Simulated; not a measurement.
# BaF6Cr, r2SCAN +U: a self-consistent calculation at fixed positions

Program: an electronic-structure code (development build), plane waves with its own PAW datasets. The cell is strained, with displaced atoms. It was generated, and needn't be a real material.

## Input

Lengths are in Å, energies in eV and positions fractional. Keys for the starting density, mixing and convergence are left out.

```yaml
crystal:
  lattice:
    - [3.593901, 2.038665, 2.364496]
    - [-3.679299, 2.038292, 2.496352]
    - [-0.043022, -4.026015, 2.385127]
  atoms:
    - { symbol: Ba, position: [0.490609, 0.494601, 0.504834] }
    - { symbol: F, position: [0.263803, 0.900301, 0.255633] }
    - { symbol: F, position: [0.259112, 0.256718, 0.892564] }
    - { symbol: F, position: [0.900977, 0.261249, 0.2577] }
    - { symbol: F, position: [0.741624, 0.104385, 0.74211] }
    - { symbol: F, position: [0.111997, 0.742933, 0.74203] }
    - { symbol: F, position: [0.744704, 0.737199, 0.095073] }
    - { symbol: Cr, position: [0.003418, 0.998063, 0.993428] }
kpoints:
  mp_grid: { grid: [4, 4, 4], shift: [0.5, 0.5, 0.0] }
magnetization:
  spin_polarized: true
scf:
  occupations: { method: methfessel_paxton, width: 0.0463 }
hamiltonian:
  pseudopotentials: { kind: paw }
  xc: r2scan
  hubbard: { projectors: atomic, sites: [{ species: Cr, l: d, u_eff: 5.66 }] }
basis:
  ecutwfc: 500
```

## Result

- Free energy: -14209.7827 eV per cell, -1776.2228 eV per atom (its zero depends on the PAW datasets)
- Energy extrapolated to zero smearing: -14209.7827 eV per cell
- Valence electrons: 66
- k-points at the start of the run: 32
- Spin: collinear
- Total spin moment of the cell: about 2.0 μB

Electrons near each atom are the smooth valence density's integral over a sphere (radii in Å: Ba 1.40, F 0.96, Cr 1.40). The spheres may overlap, only waves up to 11 Å⁻¹ are summed, and the values aren't ionic charges. The spin moments are the program's own, from other spheres that don't overlap.

| Atom | Electrons | Spin moment, μB |
|---|---|---|
| Ba 1 | 7.32 | 0.00 |
| F 2 | 6.78 | -0.03 |
| F 3 | 6.80 | -0.03 |
| F 4 | 6.77 | 0.00 |
| F 5 | 6.78 | -0.03 |
| F 6 | 6.79 | 0.01 |
| F 7 | 6.78 | -0.03 |
| Cr 8 | 15.70 | 1.68 |

Eigenvalues of the Hubbard occupation matrices (spin up; spin down):

- Cr 8 3d: 0.41 0.50 0.56 0.97 0.98; 0.21 0.22 0.27 0.45 0.48

Long-wave Fourier components of the smooth valence density, as its integral over the cell times exp(-iG·r), in electrons:

| h k l | d, Å | Re | Im |
|---|---|---|---|
| 0 1 0 | 4.816 | 13.9 | -0.23 |
| 1 0 0 | 4.672 | 13.9 | -0.97 |
| 0 0 1 | 4.617 | 14.3 | 1.01 |
| 1 -1 0 | 3.635 | 10.9 | -0.35 |
| 1 0 -1 | 3.534 | 10.9 | 0.20 |
| 0 1 -1 | 3.532 | 11.1 | 0.15 |
| 0 1 1 | 3.164 | 14.3 | 0.96 |
| 1 1 0 | 3.129 | 14.3 | -0.37 |
| 1 0 1 | 3.080 | 14.4 | 0.30 |
| 1 -1 -1 | 2.889 | 15.0 | -1.31 |
| 1 -1 1 | 2.824 | 14.7 | -0.11 |
| 1 1 -1 | 2.811 | 14.9 | -1.36 |
| 1 1 1 | 2.414 | -19.0 | 0.37 |
| 0 2 0 | 2.408 | -6.44 | 0.14 |

This state isn't known to be the ground state.
